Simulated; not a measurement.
# Li4Si8N2, a composed functional: a self-consistent calculation at fixed positions

Program: an electronic-structure code (development build), plane waves with its own PAW datasets. The cell is a known structure type with other elements put in, then strained and with its atoms displaced. It was generated, and needn't be a real material.

## Input

Lengths are in Å, energies in eV and positions fractional. Keys for the starting density, mixing and convergence are left out.

```yaml
crystal:
  lattice:
    - [5.299603, 3.234088, 0.00276]
    - [5.300017, -3.234767, 0.001191]
    - [0.052915, -0.00132, -5.422497]
  atoms:
    - { symbol: Li, position: [0.637905, 0.95038, 0.769565] }
    - { symbol: Li, position: [0.061506, 0.318397, 0.726817] }
    - { symbol: Li, position: [0.334421, 0.066337, 0.237484] }
    - { symbol: Li, position: [0.944783, 0.64469, 0.262978] }
    - { symbol: Si, position: [0.261178, 0.990216, 0.875581] }
    - { symbol: Si, position: [0.008314, 0.730044, 0.607422] }
    - { symbol: Si, position: [0.718433, 0.011058, 0.120086] }
    - { symbol: Si, position: [0.963592, 0.288399, 0.380493] }
    - { symbol: "N", position: [0.332917, 0.663565, 0.742139] }
    - { symbol: "N", position: [0.678735, 0.337248, 0.250573] }
    - { symbol: Si, position: [0.503344, 0.293376, 0.575387] }
    - { symbol: Si, position: [0.694849, 0.518465, 0.941091] }
    - { symbol: Si, position: [0.523365, 0.703891, 0.446109] }
    - { symbol: Si, position: [0.282191, 0.490633, 0.059386] }
kpoints:
  mp_grid: { grid: [3, 3, 4], shift: [0.0, 0.0, 0.5] }
magnetization:
  spin_polarized: false
scf:
  occupations: { method: fermi_dirac, width: 0.0241 }
  lower_state_search: "off"
hamiltonian:
  pseudopotentials: { kind: paw }
  xc: { exchange: r2scan, correlation: pbesol }
basis:
  ecutwfc: 500
```

## Result

- Free energy: -6709.0228 eV per cell, -479.2159 eV per atom (its zero depends on the PAW datasets)
- Energy extrapolated to zero smearing: -6709.0197 eV per cell
- Valence electrons: 54
- k-points at the start of the run: 18
- Spin: not polarised

Electrons near each atom are the smooth valence density's integral over a sphere (radii in Å: Li 1.40, Si 1.40, N 1.02). The spheres may overlap, only waves up to 11 Å⁻¹ are summed, and the values aren't ionic charges.

| Atom | Electrons |
|---|---|
| Li 1 | 3.81 |
| Li 2 | 3.78 |
| Li 3 | 3.62 |
| Li 4 | 3.90 |
| Si 5 | 3.37 |
| Si 6 | 3.30 |
| Si 7 | 3.28 |
| Si 8 | 3.74 |
| N 9 | 4.98 |
| N 10 | 5.05 |
| Si 11 | 3.18 |
| Si 12 | 3.25 |
| Si 13 | 3.26 |
| Si 14 | 3.15 |

Long-wave Fourier components of the smooth valence density, as its integral over the cell times exp(-iG·r), in electrons:

| h k l | d, Å | Re | Im |
|---|---|---|---|
| 0 1 0 | 5.522 | -4.77 | -0.36 |
| 1 0 0 | 5.521 | -4.37 | 0.59 |
| 0 0 1 | 5.423 | -0.41 | 0.17 |
| 1 1 0 | 5.300 | 1.98 | -0.94 |
| 0 1 1 | 3.879 | -4.08 | 0.63 |
| 1 0 1 | 3.877 | 5.00 | -1.14 |
| 1 0 -1 | 3.860 | -7.77 | 0.58 |
| 0 1 -1 | 3.859 | 7.07 | -0.85 |
| 1 1 1 | 3.808 | -0.49 | 0.76 |
| 1 1 -1 | 3.772 | -0.13 | -0.17 |
| 1 -1 0 | 3.234 | -5.05 | -0.07 |
| 1 2 0 | 3.101 | -8.69 | 0.05 |
| 2 1 0 | 3.101 | -6.81 | -0.01 |
| 1 -1 -1 | 2.778 | 9.34 | -0.58 |

This state isn't known to be the ground state.
